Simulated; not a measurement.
# Ge2In2, a composed functional: a self-consistent calculation at fixed positions

Program: an electronic-structure code (development build), plane waves with its own PAW datasets. The cell is a known structure type with other elements put in, at an estimated volume. It was generated, and needn't be a real material.

## Input

Lengths are in Å, energies in eV and positions fractional. Keys for the starting density, mixing and convergence are left out.

```yaml
crystal:
  lattice:
    - [4.474912, 0.0, 0.0]
    - [0.0, 4.474912, 0.0]
    - [0.0, 0.0, 4.347109]
  atoms:
    - { symbol: Ge, position: [0.0, 0.5, 0.3855] }
    - { symbol: Ge, position: [0.5, 0.0, 0.6145] }
    - { symbol: In, position: [0.0, 0.0, 0.0] }
    - { symbol: In, position: [0.5, 0.5, 0.0] }
kpoints:
  mp_grid: { grid: [3, 3, 3], shift: [0, 0, 0] }
magnetization:
  spin_polarized: false
scf:
  occupations: { method: gaussian, width: 0.0209 }
hamiltonian:
  pseudopotentials: { kind: paw }
  xc:
    exchange: pbe
    correlation: pbe
    exx: { coeff: 0.229, omega: 0.267 }
basis:
  ecutwfc: 420
```

## Result

The hybrid ran on the mesh above. Its free energy and density were then corrected to a 4×4×4 mesh, by adding the change that a PBE run showed between the two meshes.

- Free energy: -19792.7141 eV per cell, -4948.1785 eV per atom (its zero depends on the PAW datasets)
- Valence electrons: 54
- k-points at the start of the run: 6
- Spin: not polarised

Electrons near each atom are the smooth valence density's integral over a sphere (radii in Å: Ge 1.40, In 1.40). The spheres may overlap, only waves up to 11 Å⁻¹ are summed, and the values aren't ionic charges.

| Atom | Electrons |
|---|---|
| Ge 1 | 12.74 |
| Ge 2 | 12.74 |
| In 3 | 11.44 |
| In 4 | 11.44 |

Long-wave Fourier components of the smooth valence density, as its integral over the cell times exp(-iG·r), in electrons:

| h k l | d, Å | Re | Im |
|---|---|---|---|
| 0 0 1 | 4.347 | 2.18 | 0.00 |
| 1 1 0 | 3.164 | -4.09 | 0.00 |
| 1 -1 0 | 3.164 | -4.09 | 0.00 |
| 0 1 1 | 3.118 | 0.00 | 13.0 |
| 0 1 -1 | 3.118 | 0.00 | -13.0 |
| 1 0 1 | 3.118 | 0.00 | -13.0 |
| 1 0 -1 | 3.118 | 0.00 | 13.0 |
| 1 1 1 | 2.558 | 26.0 | 0.00 |
| 1 1 -1 | 2.558 | 26.0 | 0.00 |
| 1 -1 1 | 2.558 | 26.0 | 0.00 |
| 1 -1 -1 | 2.558 | 26.0 | 0.00 |
| 0 2 0 | 2.237 | 26.9 | 0.00 |
| 2 0 0 | 2.237 | 26.9 | 0.00 |
| 0 0 2 | 2.174 | 12.7 | 0.00 |

This state isn't known to be the ground state.
